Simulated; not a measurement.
# Mn2F4, LDA +U: a self-consistent calculation at fixed positions

Program: an electronic-structure code (development build), plane waves with its own PAW datasets. The cell is a known structure type with other elements put in, at an estimated volume. It was generated, and needn't be a real material.

## Input

Lengths are in Å, energies in eV and positions fractional. Keys for the starting density, mixing and convergence are left out.

```yaml
crystal:
  lattice:
    - [4.93611386, 0.0, 0.0]
    - [0.0, 4.93611386, 0.0]
    - [0.0, 0.0, 3.24476273]
  atoms:
    - { symbol: Mn, position: [0.0, 0.0, 0.0], spin: 5.0 }
    - { symbol: Mn, position: [0.5, 0.5, 0.5], spin: 5.0 }
    - { symbol: F, position: [0.304, 0.304, 0.0] }
    - { symbol: F, position: [0.696, 0.696, 0.0] }
    - { symbol: F, position: [0.804, 0.196, 0.5] }
    - { symbol: F, position: [0.196, 0.804, 0.5] }
kpoints:
  mp_grid: { grid: [4, 4, 6], shift: [0.5, 0.5, 0.0] }
magnetization:
  spin_polarized: true
scf:
  occupations: { method: fermi_dirac, width: 0.0439 }
  lower_state_search: full
hamiltonian:
  pseudopotentials: { kind: paw }
  xc: lda
  hubbard:
    projectors: all-electron-ortho-atomic
    sites: [{ species: Mn, l: d, u_eff: 6.56 }]
basis:
  ecutwfc: 420
```

## Result

- Free energy: -10857.3088 eV per cell, -1809.5515 eV per atom (its zero depends on the PAW datasets)
- Energy extrapolated to zero smearing: -10857.3088 eV per cell
- Valence electrons: 58
- k-points at the start of the run: 48 (the crystal's symmetry wasn't imposed)
- Spin: collinear
- Total spin moment of the cell: about 0.0 μB

Electrons near each atom are the smooth valence density's integral over a sphere (radii in Å: Mn 1.40, F 0.96). The spheres may overlap, only waves up to 11 Å⁻¹ are summed, and the values aren't ionic charges. The spin moments are the program's own, from other spheres that don't overlap.

| Atom | Electrons | Spin moment, μB |
|---|---|---|
| Mn 1 | 14.09 | -4.25 |
| Mn 2 | 14.09 | 4.25 |
| F 3 | 6.72 | 0.02 |
| F 4 | 6.72 | 0.02 |
| F 5 | 6.72 | -0.02 |
| F 6 | 6.72 | -0.02 |

Long-wave Fourier components of the smooth valence density, as its integral over the cell times exp(-iG·r), in electrons:

| h k l | d, Å | Re | Im |
|---|---|---|---|
| 1 1 0 | 3.490 | 24.7 | 0.00 |
| 1 -1 0 | 3.490 | 24.7 | 0.00 |
| 0 1 1 | 2.711 | 12.5 | 0.00 |
| 0 1 -1 | 2.711 | 12.5 | 0.00 |
| 1 0 1 | 2.711 | 12.5 | 0.00 |
| 1 0 -1 | 2.711 | 12.5 | 0.00 |
| 0 2 0 | 2.468 | 3.20 | 0.00 |
| 2 0 0 | 2.468 | 3.20 | 0.00 |
| 1 1 1 | 2.377 | -16.7 | 0.00 |
| 1 1 -1 | 2.377 | -16.7 | 0.00 |
| 1 -1 1 | 2.377 | 16.7 | 0.00 |
| 1 -1 -1 | 2.377 | 16.7 | 0.00 |
| 1 2 0 | 2.208 | 10.4 | 0.00 |
| 1 -2 0 | 2.208 | -10.4 | 0.00 |

This state isn't known to be the ground state.
